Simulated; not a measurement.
# B4Gd2C4, PBE: a self-consistent calculation at fixed positions

Program: an electronic-structure code (development build), plane waves with its own PAW datasets. The cell is a known structure type with other elements put in, then strained and with its atoms displaced. It was generated, and needn't be a real material.

## Input

Lengths are in Å, energies in eV and positions fractional. Keys for the starting density, mixing and convergence are left out.

```yaml
crystal:
  lattice:
    - [5.581275, 0.048067, 0.04002]
    - [0.048067, 5.515086, 0.035688]
    - [0.026314, 0.023466, 3.604668]
  atoms:
    - { symbol: B, position: [0.360818, 0.864052, 0.515184] }
    - { symbol: B, position: [0.098325, 0.402547, 0.455652] }
    - { symbol: B, position: [0.643941, 0.181302, 0.541127] }
    - { symbol: B, position: [0.853752, 0.643578, 0.548072] }
    - { symbol: Gd, position: [0.001237, 0.007893, 0.960077] }
    - { symbol: Gd, position: [0.502292, 0.483972, 0.00715] }
    - { symbol: C, position: [0.151912, 0.673827, 0.469583] }
    - { symbol: C, position: [0.335114, 0.109418, 0.515586] }
    - { symbol: C, position: [0.841076, 0.324265, 0.48558] }
    - { symbol: C, position: [0.661622, 0.84498, 0.500471] }
kpoints:
  mp_grid: { grid: [3, 3, 5], shift: [0.5, 0.0, 0.5] }
magnetization:
  spin_polarized: false
scf:
  occupations: { method: fermi_dirac }
  lower_state_search: "off"
hamiltonian:
  pseudopotentials: { kind: paw }
  xc: pbe
basis:
  ecutwfc: 420
```

## Result

- Free energy: -20278.2191 eV per cell, -2027.8219 eV per atom (its zero depends on the PAW datasets)
- Energy extrapolated to zero smearing: -20277.4492 eV per cell
- Valence electrons: 64
- k-points at the start of the run: 23
- Spin: not polarised

Electrons near each atom are the smooth valence density's integral over a sphere (radii in Å: B 1.15, Gd 1.40, C 1.06). The spheres may overlap, only waves up to 11 Å⁻¹ are summed, and the values aren't ionic charges.

| Atom | Electrons |
|---|---|
| B 1 | 4.01 |
| B 2 | 3.54 |
| B 3 | 3.65 |
| B 4 | 3.45 |
| Gd 5 | 15.96 |
| Gd 6 | 15.93 |
| C 7 | 4.20 |
| C 8 | 4.10 |
| C 9 | 4.44 |
| C 10 | 3.99 |

Long-wave Fourier components of the smooth valence density, as its integral over the cell times exp(-iG·r), in electrons:

| h k l | d, Å | Re | Im |
|---|---|---|---|
| 1 0 0 | 5.580 | 0.65 | 0.69 |
| 0 1 0 | 5.514 | 0.75 | -1.48 |
| 1 1 0 | 3.956 | 20.1 | -0.66 |
| 1 -1 0 | 3.889 | 17.2 | -1.79 |
| 0 0 1 | 3.604 | 5.99 | 2.65 |
| 1 0 1 | 3.047 | -1.38 | 1.97 |
| 0 1 1 | 3.035 | -0.76 | 1.84 |
| 1 0 -1 | 3.008 | 0.03 | -2.51 |
| 0 1 -1 | 2.999 | -1.04 | -6.00 |
| 2 0 0 | 2.790 | 15.4 | -0.52 |
| 0 2 0 | 2.757 | 15.4 | 1.09 |
| 1 1 1 | 2.690 | 22.5 | 2.72 |
| 1 -1 1 | 2.645 | 24.3 | 2.16 |
| 1 -1 -1 | 2.642 | 22.9 | -2.52 |

This state isn't known to be the ground state.
